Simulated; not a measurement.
# Os2Tm6, a composed functional: a self-consistent calculation at fixed positions

Program: an electronic-structure code (development build), plane waves with its own PAW datasets. The cell is a known structure type with other elements put in, at an estimated volume. It was generated, and needn't be a real material.

## Input

Lengths are in Å, energies in eV and positions fractional. Keys for the starting density, mixing and convergence are left out.

```yaml
crystal:
  lattice:
    - [5.824054, 0.0, 0.0]
    - [0.0, 5.824054, 0.0]
    - [0.0, 0.0, 5.824054]
  atoms:
    - { symbol: Os, position: [0.0, 0.0, 0.0] }
    - { symbol: Os, position: [0.5, 0.5, 0.5] }
    - { symbol: Tm, position: [0.25, 0.0, 0.5] }
    - { symbol: Tm, position: [0.5, 0.75, 0.0] }
    - { symbol: Tm, position: [0.75, 0.0, 0.5] }
    - { symbol: Tm, position: [0.5, 0.25, 0.0] }
    - { symbol: Tm, position: [0.0, 0.5, 0.75] }
    - { symbol: Tm, position: [0.0, 0.5, 0.25] }
kpoints:
  mp_grid: { grid: [3, 3, 3], shift: [0.5, 0.5, 0.5] }
magnetization:
  spin_polarized: false
scf:
  occupations: { method: fermi_dirac }
  lower_state_search: "off"
hamiltonian:
  pseudopotentials: { kind: paw }
  xc: { exchange: pbe, correlation: lyp }
basis:
  ecutwfc: 420
```

## Result

- Free energy: -100148.3375 eV per cell, -12518.5422 eV per atom (its zero depends on the PAW datasets)
- Energy extrapolated to zero smearing: -100147.3555 eV per cell
- Valence electrons: 170
- k-points at the start of the run: 4
- Spin: not polarised

Electrons near each atom are the smooth valence density's integral over a sphere (radii in Å: Os 1.40, Tm 1.40). The spheres may overlap, only waves up to 11 Å⁻¹ are summed, and the values aren't ionic charges.

| Atom | Electrons |
|---|---|
| Os 1 | 14.69 |
| Os 2 | 14.69 |
| Tm 3 | 21.02 |
| Tm 4 | 21.02 |
| Tm 5 | 21.02 |
| Tm 6 | 21.02 |
| Tm 7 | 21.02 |
| Tm 8 | 21.02 |

Long-wave Fourier components of the smooth valence density, as its integral over the cell times exp(-iG·r), in electrons:

| h k l | d, Å | Re | Im |
|---|---|---|---|
| 0 1 1 | 4.118 | -13.0 | 0.00 |
| 0 1 -1 | 4.118 | -13.0 | 0.00 |
| 1 0 1 | 4.118 | -13.0 | 0.00 |
| 1 0 -1 | 4.118 | -13.0 | 0.00 |
| 1 1 0 | 4.118 | -13.0 | 0.00 |
| 1 -1 0 | 4.118 | -13.0 | 0.00 |
| 0 0 2 | 2.912 | 48.6 | 0.00 |
| 0 2 0 | 2.912 | 48.6 | 0.00 |
| 2 0 0 | 2.912 | 48.6 | 0.00 |
| 0 1 2 | 2.605 | 57.8 | 0.00 |
| 0 1 -2 | 2.605 | 57.8 | 0.00 |
| 0 2 1 | 2.605 | -57.8 | 0.00 |
| 0 2 -1 | 2.605 | -57.8 | 0.00 |
| 1 0 2 | 2.605 | -57.8 | 0.00 |

This state isn't known to be the ground state.
